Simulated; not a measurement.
# Ge2Ru2YbSnAuMg, a composed functional: a self-consistent calculation at fixed positions

Program: an electronic-structure code (development build), plane waves with its own PAW datasets. The cell is a stack of two films. It was generated, and needn't be a real material.

## Input

Lengths are in Å, energies in eV and positions fractional. Keys for the starting density, mixing and convergence are left out.

```yaml
crystal:
  lattice:
    - [4.409228, -0.009519, 0.010073]
    - [2.214682, -4.659299, 0.004743]
    - [0.019173, 0.000529, 8.403438]
  atoms:
    - { symbol: Ge, position: [0.908315, 0.65407, 0.270819] }
    - { symbol: Ge, position: [0.101279, 0.251946, 0.360003] }
    - { symbol: Ru, position: [0.282282, 0.848574, 0.152951], spin: 2.0 }
    - { symbol: Ru, position: [0.668387, 0.002005, 0.463299], spin: -2.0 }
    - { symbol: Yb, position: [0.573777, 0.205424, 0.085367], spin: 1.0 }
    - { symbol: Sn, position: [0.80837, 0.302021, 0.66367] }
    - { symbol: Au, position: [0.164904, 0.619503, 0.769145] }
    - { symbol: Mg, position: [0.528103, 0.913553, 0.838603] }
kpoints:
  mp_grid: { grid: [5, 4, 2], shift: [0.0, 0.5, 0.5] }
magnetization:
  spin_polarized: true
scf:
  occupations: { method: fermi_dirac, width: 0.0532 }
hamiltonian:
  pseudopotentials: { kind: paw }
  xc: { exchange: r2scan, correlation: pbe }
basis:
  ecutwfc: 500
```

## Result

- Free energy: -55311.3105 eV per cell, -6913.9138 eV per atom (its zero depends on the PAW datasets)
- Energy extrapolated to zero smearing: -55311.2806 eV per cell
- Valence electrons: 127
- k-points at the start of the run: 20
- Spin: collinear
- Total spin moment of the cell: about -0.1 μB

Electrons near each atom are the smooth valence density's integral over a sphere (radii in Å: Ge 1.40, Ru 1.40, Yb 1.40, Sn 1.40, Au 1.40, Mg 1.40). The spheres may overlap, only waves up to 11 Å⁻¹ are summed, and the values aren't ionic charges. The spin moments are the program's own, from other spheres that don't overlap.

| Atom | Electrons | Spin moment, μB |
|---|---|---|
| Ge 1 | 13.67 | 0.00 |
| Ge 2 | 13.53 | 0.00 |
| Ru 3 | 15.17 | 0.03 |
| Ru 4 | 15.16 | -0.28 |
| Yb 5 | 22.13 | 0.19 |
| Sn 6 | 12.27 | 0.00 |
| Au 7 | 17.87 | 0.00 |
| Mg 8 | 9.02 | 0.00 |

Long-wave Fourier components of the smooth valence density, as its integral over the cell times exp(-iG·r), in electrons:

| h k l | d, Å | Re | Im |
|---|---|---|---|
| 0 0 1 | 8.403 | 3.70 | -13.9 |
| 0 1 0 | 4.654 | 11.5 | -6.27 |
| 0 0 2 | 4.202 | -19.7 | -7.21 |
| 0 1 -1 | 4.072 | 7.73 | 16.7 |
| 0 1 1 | 4.071 | -4.18 | -7.95 |
| 1 1 0 | 3.991 | -7.77 | 20.5 |
| 1 0 0 | 3.978 | -3.81 | 4.89 |
| 1 1 1 | 3.611 | 7.04 | 20.0 |
| 1 0 1 | 3.601 | -20.1 | -11.5 |
| 1 1 -1 | 3.600 | 14.1 | -2.04 |
| 1 0 -1 | 3.590 | -22.4 | -10.1 |
| 0 1 -2 | 3.119 | 33.0 | -21.6 |
| 0 1 2 | 3.119 | 10.6 | -23.5 |
| 1 1 2 | 2.900 | 7.73 | -21.2 |

This state isn't known to be the ground state.
